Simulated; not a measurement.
# Sr2RuO4, PBE: a self-consistent calculation at fixed positions

Program: an electronic-structure code (development build), plane waves with its own PAW datasets. The cell is strained, with displaced atoms. It was generated, and needn't be a real material.

## Input

Lengths are in Å, energies in eV and positions fractional. Keys for the starting density, mixing and convergence are left out.

```yaml
crystal:
  lattice:
    - [-0.011229, 3.928223, -0.101054]
    - [3.892913, -0.011229, 0.025034]
    - [1.899769, 2.124293, -6.305657]
  atoms:
    - { symbol: Sr, position: [0.349764, 0.353454, 0.289689] }
    - { symbol: Sr, position: [0.656217, 0.640292, 0.707188] }
    - { symbol: Ru, position: [0.990685, 0.002804, 0.995805] }
    - { symbol: O, position: [0.495796, 0.003776, 0.001443] }
    - { symbol: O, position: [0.007244, 0.491931, 0.996473] }
    - { symbol: O, position: [0.168295, 0.153128, 0.675077] }
    - { symbol: O, position: [0.825588, 0.834436, 0.317855] }
kpoints:
  mp_grid: { grid: [5, 5, 3], shift: [0.0, 0.5, 0.0] }
magnetization:
  spin_polarized: false
scf:
  occupations: { method: fermi_dirac }
  lower_state_search: "off"
hamiltonian:
  pseudopotentials: { kind: paw }
  xc: pbe
basis:
  ecutwfc: 420
```

## Result

- Free energy: -15241.5038 eV per cell, -2177.3577 eV per atom (its zero depends on the PAW datasets)
- Energy extrapolated to zero smearing: -15241.4370 eV per cell
- Valence electrons: 60
- k-points at the start of the run: 38
- Spin: not polarised

Electrons near each atom are the smooth valence density's integral over a sphere (radii in Å: Sr 1.40, Ru 1.40, O 0.95). The spheres may overlap, only waves up to 11 Å⁻¹ are summed, and the values aren't ionic charges.

| Atom | Electrons |
|---|---|
| Sr 1 | 8.11 |
| Sr 2 | 8.10 |
| Ru 3 | 15.91 |
| O 4 | 5.75 |
| O 5 | 5.76 |
| O 6 | 5.65 |
| O 7 | 5.65 |

Long-wave Fourier components of the smooth valence density, as its integral over the cell times exp(-iG·r), in electrons:

| h k l | d, Å | Re | Im |
|---|---|---|---|
| 0 0 1 | 6.261 | 16.2 | 0.28 |
| 1 0 1 | 3.801 | 9.62 | 1.08 |
| 0 1 0 | 3.731 | 9.41 | -0.49 |
| 0 1 1 | 3.704 | 9.49 | -0.31 |
| 1 0 0 | 3.690 | 9.23 | 0.50 |
| 0 0 2 | 3.131 | 4.63 | 0.22 |
| 1 0 2 | 2.936 | 8.57 | 0.44 |
| 0 1 -1 | 2.865 | 8.37 | -0.66 |
| 0 1 2 | 2.829 | 8.34 | -0.69 |
| 1 0 -1 | 2.788 | 8.16 | -0.36 |
| 1 -1 0 | 2.771 | 17.3 | 0.38 |
| 1 1 1 | 2.756 | 17.2 | 1.29 |
| 1 -1 1 | 2.578 | -4.37 | 1.01 |
| 1 1 2 | 2.549 | -4.66 | 0.28 |

This state isn't known to be the ground state.
